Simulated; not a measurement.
# TaSnB2O6, a composed functional: a self-consistent calculation at fixed positions

Program: an electronic-structure code (development build), plane waves with its own PAW datasets. The cell is a known structure type with other elements put in, at an estimated volume. It was generated, and needn't be a real material.

## Input

Lengths are in Å, energies in eV and positions fractional. Keys for the starting density, mixing and convergence are left out.

```yaml
crystal:
  lattice:
    - [4.86518, 0.0, 0.0]
    - [-2.43259, 4.213372, 0.0]
    - [0.0, -2.808911, 5.217272]
  atoms:
    - { symbol: Ta, position: [0.0, 0.0, 0.0] }
    - { symbol: Sn, position: [0.5, 0.0, 0.5] }
    - { symbol: B, position: [0.2444, 0.4888, 0.7332] }
    - { symbol: B, position: [0.7556, 0.5112, 0.2668] }
    - { symbol: O, position: [0.5253, 0.4751, 0.7359] }
    - { symbol: O, position: [0.2608, 0.7861, 0.7359] }
    - { symbol: O, position: [0.9498, 0.2106, 0.7359] }
    - { symbol: O, position: [0.4747, 0.5249, 0.2641] }
    - { symbol: O, position: [0.7392, 0.2139, 0.2641] }
    - { symbol: O, position: [0.0502, 0.7894, 0.2641] }
kpoints:
  mp_grid: { grid: [5, 5, 4], shift: [0.0, 0.5, 0.5] }
magnetization:
  spin_polarized: false
scf:
  occupations: { method: fermi_dirac }
  lower_state_search: "off"
hamiltonian:
  pseudopotentials: { kind: paw }
  xc: { exchange: rpbe, correlation: lyp }
total_charge: 1
basis:
  ecutwfc: 420
```

## Result

- Free energy: -19710.2095 eV per cell, -1971.0209 eV per atom (its zero depends on the PAW datasets)
- Energy extrapolated to zero smearing: -19710.0942 eV per cell
- Valence electrons: 68
- k-points at the start of the run: 50
- Spin: not polarised

Electrons near each atom are the smooth valence density's integral over a sphere (radii in Å: Ta 1.40, Sn 1.40, B 1.15, O 0.95). The spheres may overlap, only waves up to 11 Å⁻¹ are summed, and the values aren't ionic charges.

| Atom | Electrons |
|---|---|
| Ta 1 | 10.76 |
| Sn 2 | 12.48 |
| B 3 | 4.95 |
| B 4 | 4.95 |
| O 5 | 5.87 |
| O 6 | 5.87 |
| O 7 | 5.87 |
| O 8 | 5.87 |
| O 9 | 5.87 |
| O 10 | 5.87 |

Long-wave Fourier components of the smooth valence density, as its integral over the cell times exp(-iG·r), in electrons:

| h k l | d, Å | Re | Im |
|---|---|---|---|
| 0 0 1 | 5.217 | -4.60 | 0.00 |
| 0 1 -1 | 4.069 | -2.38 | 0.00 |
| 1 0 0 | 4.069 | -2.38 | 0.00 |
| 1 -1 0 | 4.069 | -2.38 | 0.00 |
| 0 1 0 | 3.710 | 9.01 | 0.00 |
| 1 0 -1 | 3.710 | 9.01 | 0.00 |
| 1 -1 1 | 3.710 | 9.01 | 0.00 |
| 0 1 -2 | 2.867 | 20.7 | 0.00 |
| 1 0 1 | 2.867 | 20.7 | 0.00 |
| 1 -1 -1 | 2.867 | 20.7 | 0.00 |
| 0 0 2 | 2.609 | -13.2 | 0.00 |
| 1 0 -2 | 2.513 | 0.20 | 0.00 |
| 1 -1 2 | 2.513 | 0.20 | 0.00 |
| 0 1 1 | 2.513 | 0.20 | 0.00 |

This state isn't known to be the ground state.
